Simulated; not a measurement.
# HgCu2I4, LDA: a self-consistent calculation at fixed positions

Program: an electronic-structure code (development build), plane waves with its own PAW datasets. The cell matches entry 1010460 of the Crystallography Open Database, at 1.009 times its volume per atom.

## Input

Lengths are in Å, energies in eV and positions fractional. Keys for the starting density, mixing and convergence are left out.

```yaml
crystal:
  lattice:
    - [6.097981, 0.0, 0.0]
    - [0.0, 6.097981, 0.0]
    - [0.0, 0.0, 6.153143]
  atoms:
    - { symbol: Hg, position: [0.0, 0.0, 0.0] }
    - { symbol: Cu, position: [0.0, 0.5, 0.5] }
    - { symbol: Cu, position: [0.5, 0.0, 0.5] }
    - { symbol: I, position: [0.255, 0.255, 0.275] }
    - { symbol: I, position: [0.255, 0.745, 0.725] }
    - { symbol: I, position: [0.745, 0.745, 0.275] }
    - { symbol: I, position: [0.745, 0.255, 0.725] }
kpoints:
  mp_grid: { grid: [3, 3, 3], shift: [0.0, 0.0, 0.5] }
magnetization:
  spin_polarized: false
scf:
  occupations: { method: fermi_dirac }
  lower_state_search: "off"
hamiltonian:
  pseudopotentials: { kind: paw }
  xc: lda
basis:
  ecutwfc: 420
```

## Result

- Free energy: -56058.4395 eV per cell, -8008.3485 eV per atom (its zero depends on the PAW datasets)
- Energy extrapolated to zero smearing: -56058.4385 eV per cell
- Valence electrons: 126
- k-points at the start of the run: 6
- Spin: not polarised

Electrons near each atom are the smooth valence density's integral over a sphere (radii in Å: Hg 1.40, Cu 1.40, I 1.40). The spheres may overlap, only waves up to 11 Å⁻¹ are summed, and the values aren't ionic charges.

| Atom | Electrons |
|---|---|
| Hg 1 | 18.58 |
| Cu 2 | 18.57 |
| Cu 3 | 18.57 |
| I 4 | 15.16 |
| I 5 | 15.16 |
| I 6 | 15.16 |
| I 7 | 15.16 |

Long-wave Fourier components of the smooth valence density, as the integral over the cell of the density times exp(-iG·r), in electrons:

| h k l | d, Å | Re | Im |
|---|---|---|---|
| 0 0 1 | 6.153 | -26.9 | 0.00 |
| 0 1 0 | 6.098 | 15.7 | 0.00 |
| 1 0 0 | 6.098 | 15.7 | 0.00 |
| 0 1 1 | 4.331 | 15.8 | 0.00 |
| 0 1 -1 | 4.331 | 15.8 | 0.00 |
| 1 0 1 | 4.331 | 15.8 | 0.00 |
| 1 0 -1 | 4.331 | 15.8 | 0.00 |
| 1 1 0 | 4.312 | -17.3 | 0.00 |
| 1 -1 0 | 4.312 | -17.3 | 0.00 |
| 1 1 1 | 3.531 | 45.2 | 45.2 |
| 1 1 -1 | 3.531 | 45.2 | -45.2 |
| 1 -1 1 | 3.531 | 45.2 | -45.2 |
| 1 -1 -1 | 3.531 | 45.2 | 45.2 |
| 0 0 2 | 3.077 | 2.98 | 0.00 |

This state isn't known to be the ground state.
